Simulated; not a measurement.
# Cs2PdCl4, r2SCAN with spin-orbit coupling: a self-consistent calculation at fixed positions

Program: an electronic-structure code (development build), plane waves with its own PAW datasets. The cell is strained, with displaced atoms. It was generated, and needn't be a real material.

## Input

Lengths are in Å, energies in eV and positions fractional. Keys for the starting density, mixing and convergence are left out.

```yaml
crystal:
  lattice:
    - [7.369395, -0.152489, -0.04372]
    - [-0.152489, 7.72231, -0.020491]
    - [-0.027586, -0.012929, 4.674661]
  atoms:
    - { symbol: Cs, position: [0.009902, 0.512986, 0.536615] }
    - { symbol: Cs, position: [0.509405, 0.041309, 0.482313] }
    - { symbol: Pd, position: [0.974315, 0.991735, 0.022497], spin: 1, spin_axis: [-0.0059, -0.00277, 0.99998] }
    - { symbol: Cl, position: [0.20868, 0.20069, 0.993564] }
    - { symbol: Cl, position: [0.7744, 0.190725, 0.047487] }
    - { symbol: Cl, position: [0.786684, 0.762057, 0.984544] }
    - { symbol: Cl, position: [0.224011, 0.770125, 0.980586] }
kpoints:
  mp_grid: { grid: [3, 3, 4], shift: [0.0, 0.5, 0.5] }
magnetization:
  noncollinear: true
  spin_orbit: true
scf:
  occupations: { method: gaussian, width: 0.1567 }
hamiltonian:
  pseudopotentials: { kind: paw_fr }
  xc: r2scan
basis:
  ecutwfc: 500
```

## Result

- Free energy: -22668.1004 eV per cell, -3238.3001 eV per atom (its zero depends on the PAW datasets)
- Energy extrapolated to zero smearing: -22668.1004 eV per cell
- Valence electrons: 64
- k-points at the start of the run: 36
- Spin: spinor wavefunctions, with every site's spin moment under 0.01 μB

Electrons near each atom are the smooth valence density's integral over a sphere (radii in Å: Cs 1.40, Pd 1.40, Cl 1.28). The spheres may overlap, only waves up to 11 Å⁻¹ are summed, and the values aren't ionic charges.

| Atom | Electrons |
|---|---|
| Cs 1 | 6.69 |
| Cs 2 | 6.70 |
| Pd 3 | 17.46 |
| Cl 4 | 6.26 |
| Cl 5 | 6.36 |
| Cl 6 | 6.31 |
| Cl 7 | 6.19 |

Long-wave Fourier components of the smooth valence density, as its integral over the cell times exp(-iG·r), in electrons:

| h k l | d, Å | Re | Im |
|---|---|---|---|
| 0 1 0 | 7.717 | 22.0 | 0.32 |
| 1 0 0 | 7.365 | 21.4 | 2.61 |
| 1 -1 0 | 5.439 | 4.08 | 0.46 |
| 1 1 0 | 5.223 | 4.29 | 6.03 |
| 0 0 1 | 4.674 | 25.0 | -1.62 |
| 0 1 -1 | 4.008 | 20.0 | 6.03 |
| 0 1 1 | 3.988 | 15.4 | -1.61 |
| 1 0 -1 | 3.968 | 15.1 | 2.31 |
| 1 0 1 | 3.925 | 19.2 | 1.68 |
| 0 2 0 | 3.859 | 5.35 | -5.61 |
| 2 0 0 | 3.682 | 4.47 | 2.89 |
| 1 -1 -1 | 3.554 | 20.4 | 3.39 |
| 1 -1 1 | 3.537 | 22.3 | 1.14 |
| 1 1 -1 | 3.505 | 19.8 | 4.44 |

This state isn't known to be the ground state.
